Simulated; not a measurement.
# F6TlCs3, r2SCAN: a self-consistent calculation at fixed positions

Program: an electronic-structure code (development build), plane waves with its own PAW datasets. The cell is strained, with displaced atoms. It was generated, and needn't be a real material.

## Input

Lengths are in Å, energies in eV and positions fractional. Keys for the starting density, mixing and convergence are left out.

```yaml
crystal:
  lattice:
    - [0.193907, 6.755121, -0.067908]
    - [6.886698, 0.193907, -0.0633]
    - [3.585237, 3.522719, -4.693608]
  atoms:
    - { symbol: F, position: [0.008482, 0.297674, 0.971997] }
    - { symbol: F, position: [0.272756, 0.016157, 0.015029] }
    - { symbol: F, position: [0.979663, 0.70475, 0.98721] }
    - { symbol: F, position: [0.73476, 0.023692, 0.976689] }
    - { symbol: Tl, position: [0.990566, 0.032919, 0.981319] }
    - { symbol: F, position: [0.196156, 0.197132, 0.603642] }
    - { symbol: F, position: [0.756862, 0.79208, 0.412863] }
    - { symbol: Cs, position: [0.517502, 0.507508, 0.977401] }
    - { symbol: Cs, position: [0.706892, 0.21467, 0.559065] }
    - { symbol: Cs, position: [0.241288, 0.749287, 0.497613] }
kpoints:
  mp_grid: { grid: [4, 4, 4], shift: [0.5, 0.0, 0.5] }
magnetization:
  spin_polarized: false
scf:
  occupations: { method: fermi_dirac }
  lower_state_search: "off"
hamiltonian:
  pseudopotentials: { kind: paw }
  xc: r2scan
basis:
  ecutwfc: 500
```

## Result

- Free energy: -33376.3752 eV per cell, -3337.6375 eV per atom (its zero depends on the PAW datasets)
- Energy extrapolated to zero smearing: -33376.3752 eV per cell
- Valence electrons: 82
- k-points at the start of the run: 32
- Spin: not polarised

Electrons near each atom are the smooth valence density's integral over a sphere (radii in Å: F 0.96, Tl 1.40, Cs 1.40). The spheres may overlap, only waves up to 11 Å⁻¹ are summed, and the values aren't ionic charges.

| Atom | Electrons |
|---|---|
| F 1 | 6.91 |
| F 2 | 6.80 |
| F 3 | 6.73 |
| F 4 | 6.96 |
| Tl 5 | 13.22 |
| F 6 | 6.93 |
| F 7 | 6.78 |
| Cs 8 | 6.70 |
| Cs 9 | 6.74 |
| Cs 10 | 6.74 |

Long-wave Fourier components of the smooth valence density, as its integral over the cell times exp(-iG·r), in electrons:

| h k l | d, Å | Re | Im |
|---|---|---|---|
| 0 1 1 | 5.568 | 19.1 | -3.32 |
| 1 0 1 | 5.503 | 18.3 | 4.27 |
| 0 1 0 | 5.473 | 18.5 | -3.03 |
| 1 0 0 | 5.401 | 17.0 | 1.95 |
| 1 1 1 | 4.958 | 9.80 | -0.12 |
| 1 -1 0 | 4.685 | 12.0 | 2.65 |
| 0 0 1 | 4.627 | 19.3 | 6.22 |
| 0 2 1 | 3.439 | 32.3 | -5.30 |
| 1 1 2 | 3.430 | 2.86 | -0.69 |
| 2 0 1 | 3.373 | 30.3 | 7.95 |
| 1 1 0 | 3.337 | 2.27 | -1.56 |
| 1 -1 1 | 3.294 | 2.75 | 0.68 |
| 1 -1 -1 | 3.290 | 5.53 | 0.32 |
| 1 2 2 | 2.994 | -4.40 | -2.38 |

This state isn't known to be the ground state.
